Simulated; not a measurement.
# O6Sr2ReY, a composed functional: a self-consistent calculation at fixed positions

Program: an electronic-structure code (development build), plane waves with its own PAW datasets. The cell is a known structure type with other elements put in, at an estimated volume. It was generated, and needn't be a real material.

## Input

Lengths are in Å, energies in eV and positions fractional. Keys for the starting density, mixing and convergence are left out.

```yaml
crystal:
  lattice:
    - [0.0, 4.15284517, 4.15284517]
    - [4.15284517, 0.0, 4.15284517]
    - [4.15284517, 4.15284517, 0.0]
  atoms:
    - { symbol: O, position: [0.75, 0.25, 0.25] }
    - { symbol: O, position: [0.25, 0.75, 0.25] }
    - { symbol: O, position: [0.25, 0.75, 0.75] }
    - { symbol: O, position: [0.75, 0.25, 0.75] }
    - { symbol: O, position: [0.25, 0.25, 0.75] }
    - { symbol: O, position: [0.75, 0.75, 0.25] }
    - { symbol: Sr, position: [0.25, 0.25, 0.25] }
    - { symbol: Sr, position: [0.75, 0.75, 0.75] }
    - { symbol: Re, position: [0.0, 0.0, 0.0] }
    - { symbol: "Y", position: [0.5, 0.5, 0.5] }
kpoints:
  mp_grid: { grid: [4, 4, 4], shift: [0.0, 0.0, 0.0] }
magnetization:
  spin_polarized: false
scf:
  occupations: { method: fermi_dirac }
  lower_state_search: "off"
hamiltonian:
  pseudopotentials: { kind: paw }
  xc: { exchange: { rpw86: 0.53, b88: 0.47 }, correlation: vwn5 }
basis:
  ecutwfc: 420
```

## Result

- Free energy: -25645.4480 eV per cell, -2564.5448 eV per atom (its zero depends on the PAW datasets)
- Energy extrapolated to zero smearing: -25645.3478 eV per cell
- Valence electrons: 82
- k-points at the start of the run: 8
- Spin: not polarised

Electrons near each atom are the smooth valence density's integral over a sphere (radii in Å: O 0.95, Sr 1.40, Re 1.40, Y 1.40). The spheres may overlap, only waves up to 11 Å⁻¹ are summed, and the values aren't ionic charges.

| Atom | Electrons |
|---|---|
| O 1 | 5.74 |
| O 2 | 5.74 |
| O 3 | 5.74 |
| O 4 | 5.74 |
| O 5 | 5.74 |
| O 6 | 5.74 |
| Sr 7 | 7.95 |
| Sr 8 | 7.95 |
| Re 9 | 13.64 |
| Y 10 | 9.77 |

Long-wave Fourier components of the smooth valence density, as its integral over the cell times exp(-iG·r), in electrons:

| h k l | d, Å | Re | Im |
|---|---|---|---|
| 0 0 1 | 4.795 | 3.43 | 0.00 |
| 0 1 0 | 4.795 | 3.43 | 0.00 |
| 1 0 0 | 4.795 | 3.43 | 0.00 |
| 1 1 1 | 4.795 | 3.43 | 0.00 |
| 0 1 1 | 4.153 | 15.7 | 0.00 |
| 1 0 1 | 4.153 | 15.7 | 0.00 |
| 1 1 0 | 4.153 | 15.7 | 0.00 |
| 1 2 1 | 2.937 | 13.1 | 0.00 |
| 2 1 1 | 2.937 | 13.1 | 0.00 |
| 0 1 -1 | 2.937 | 13.1 | 0.00 |
| 1 0 -1 | 2.937 | 13.1 | 0.00 |
| 1 1 2 | 2.937 | 13.1 | 0.00 |
| 1 -1 0 | 2.937 | 13.1 | 0.00 |
| 0 1 2 | 2.504 | 2.24 | 0.00 |

This state isn't known to be the ground state.
